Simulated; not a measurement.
# Cl2FOs2, HSE06: a self-consistent calculation at fixed positions

Program: an electronic-structure code (development build), plane waves with its own PAW datasets. The cell is a known structure type with other elements put in, then strained and with its atoms displaced. It was generated, and needn't be a real material.

## Input

Lengths are in Å, energies in eV and positions fractional. Keys for the starting density, mixing and convergence are left out.

```yaml
crystal:
  lattice:
    - [-0.058742, 4.186746, 0.083428]
    - [4.122939, -0.058742, 0.02835]
    - [1.998909, 1.966331, -4.819961]
  atoms:
    - { symbol: Cl, position: [0.359413, 0.411185, 0.291113] }
    - { symbol: Cl, position: [0.60179, 0.601376, 0.780828] }
    - { symbol: F, position: [0.995061, 0.93069, 0.017356] }
    - { symbol: Os, position: [0.768765, 0.303167, 0.518575] }
    - { symbol: Os, position: [0.237827, 0.724559, 0.528565] }
kpoints:
  mp_grid: { grid: [3, 3, 3], shift: [0, 0, 0] }
magnetization:
  spin_polarized: false
scf:
  occupations: { method: fermi_dirac }
hamiltonian:
  pseudopotentials: { kind: paw }
  xc: hse06
basis:
  ecutwfc: 420
```

## Result

The hybrid ran on the mesh above. Its free energy and density were then corrected to a 5×5×4 mesh, by adding the change that a PBE run showed between the two meshes.

- Free energy: -25731.4014 eV per cell, -5146.2803 eV per atom (its zero depends on the PAW datasets)
- Valence electrons: 53
- k-points at the start of the run: 14
- Spin: not polarised

Electrons near each atom are the smooth valence density's integral over a sphere (radii in Å: Cl 1.28, F 0.96, Os 1.40). The spheres may overlap, only waves up to 11 Å⁻¹ are summed, and the values aren't ionic charges.

| Atom | Electrons |
|---|---|
| Cl 1 | 6.67 |
| Cl 2 | 6.52 |
| F 3 | 6.65 |
| Os 4 | 14.93 |
| Os 5 | 14.98 |

Long-wave Fourier components of the smooth valence density, as its integral over the cell times exp(-iG·r), in electrons:

| h k l | d, Å | Re | Im |
|---|---|---|---|
| 0 0 1 | 4.873 | -18.7 | 3.09 |
| 1 0 0 | 3.901 | 2.00 | -0.62 |
| 0 1 0 | 3.816 | -7.11 | 3.37 |
| 1 0 1 | 3.789 | -1.05 | 0.37 |
| 0 1 1 | 3.776 | 6.17 | 2.03 |
| 1 -1 0 | 2.979 | -6.16 | -2.26 |
| 1 1 1 | 2.895 | -4.77 | 5.23 |
| 1 0 -1 | 2.617 | 6.81 | 1.77 |
| 0 1 -1 | 2.569 | 11.6 | 3.46 |
| 1 -1 -1 | 2.562 | 18.6 | 1.33 |
| 0 1 2 | 2.533 | 6.15 | 0.07 |
| 1 1 0 | 2.531 | 19.3 | 0.82 |
| 1 -1 1 | 2.521 | 19.4 | -3.69 |
| 1 0 2 | 2.517 | 9.17 | -2.39 |

This state isn't known to be the ground state.
